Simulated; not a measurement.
# O4Ho4Se2, PBE: a self-consistent calculation at fixed positions

Program: an electronic-structure code (development build), plane waves with its own PAW datasets. The cell is strained, with displaced atoms. It was generated, and needn't be a real material.

## Input

Lengths are in Å, energies in eV and positions fractional. Keys for the starting density, mixing and convergence are left out.

```yaml
crystal:
  lattice:
    - [5.752567, 3.447396, 0.07069]
    - [-1.923923, 3.458482, -0.034697]
    - [3.931895, -0.02268, 6.842637]
  atoms:
    - { symbol: O, position: [0.35365, 0.322141, 0.624219] }
    - { symbol: O, position: [0.858678, 0.840189, 0.616984] }
    - { symbol: O, position: [0.15396, 0.193741, 0.377294] }
    - { symbol: O, position: [0.645956, 0.694903, 0.383133] }
    - { symbol: Ho, position: [0.025517, 0.653919, 0.297438] }
    - { symbol: Ho, position: [0.511716, 0.143326, 0.283041] }
    - { symbol: Ho, position: [0.471125, 0.861691, 0.717518] }
    - { symbol: Ho, position: [0.991162, 0.337863, 0.708411] }
    - { symbol: Se, position: [0.99659, 0.018276, 0.011108] }
    - { symbol: Se, position: [0.509633, 0.505569, 0.002953] }
kpoints:
  mp_grid: { grid: [3, 5, 3], shift: [0.5, 0.0, 0.5] }
magnetization:
  spin_polarized: false
scf:
  occupations: { method: fermi_dirac }
  lower_state_search: "off"
hamiltonian:
  pseudopotentials: { kind: paw }
  xc: pbe
basis:
  ecutwfc: 420
```

## Result

- Free energy: -58492.5538 eV per cell, -5849.2554 eV per atom (its zero depends on the PAW datasets)
- Energy extrapolated to zero smearing: -58491.2747 eV per cell
- Valence electrons: 140
- k-points at the start of the run: 23
- Spin: not polarised

Electrons near each atom are the smooth valence density's integral over a sphere (radii in Å: O 0.95, Ho 1.40, Se 1.40). The spheres may overlap, only waves up to 11 Å⁻¹ are summed, and the values aren't ionic charges.

| Atom | Electrons |
|---|---|
| O 1 | 5.66 |
| O 2 | 5.66 |
| O 3 | 5.69 |
| O 4 | 5.62 |
| Ho 5 | 19.01 |
| Ho 6 | 18.98 |
| Ho 7 | 18.94 |
| Ho 8 | 18.99 |
| Se 9 | 15.08 |
| Se 10 | 15.10 |

Long-wave Fourier components of the smooth valence density, as its integral over the cell times exp(-iG·r), in electrons:

| h k l | d, Å | Re | Im |
|---|---|---|---|
| 0 0 1 | 6.788 | -5.31 | -1.07 |
| 1 0 1 | 6.062 | -1.76 | 2.04 |
| 1 0 0 | 5.958 | 0.01 | -2.93 |
| 0 1 -1 | 3.816 | -1.48 | -1.79 |
| 1 0 2 | 3.789 | 2.38 | 3.61 |
| 0 1 0 | 3.779 | 3.17 | -2.02 |
| 1 0 -1 | 3.713 | -2.84 | 1.81 |
| 1 1 0 | 3.456 | -14.7 | -1.56 |
| 0 0 2 | 3.394 | -27.0 | -1.08 |
| 1 -1 1 | 3.359 | -19.3 | 0.17 |
| 2 0 1 | 3.351 | -12.3 | -1.25 |
| 1 1 -1 | 3.086 | -0.38 | -3.46 |
| 1 1 1 | 3.074 | 70.1 | -2.86 |
| 1 -1 2 | 3.042 | 70.6 | -2.12 |

This state isn't known to be the ground state.
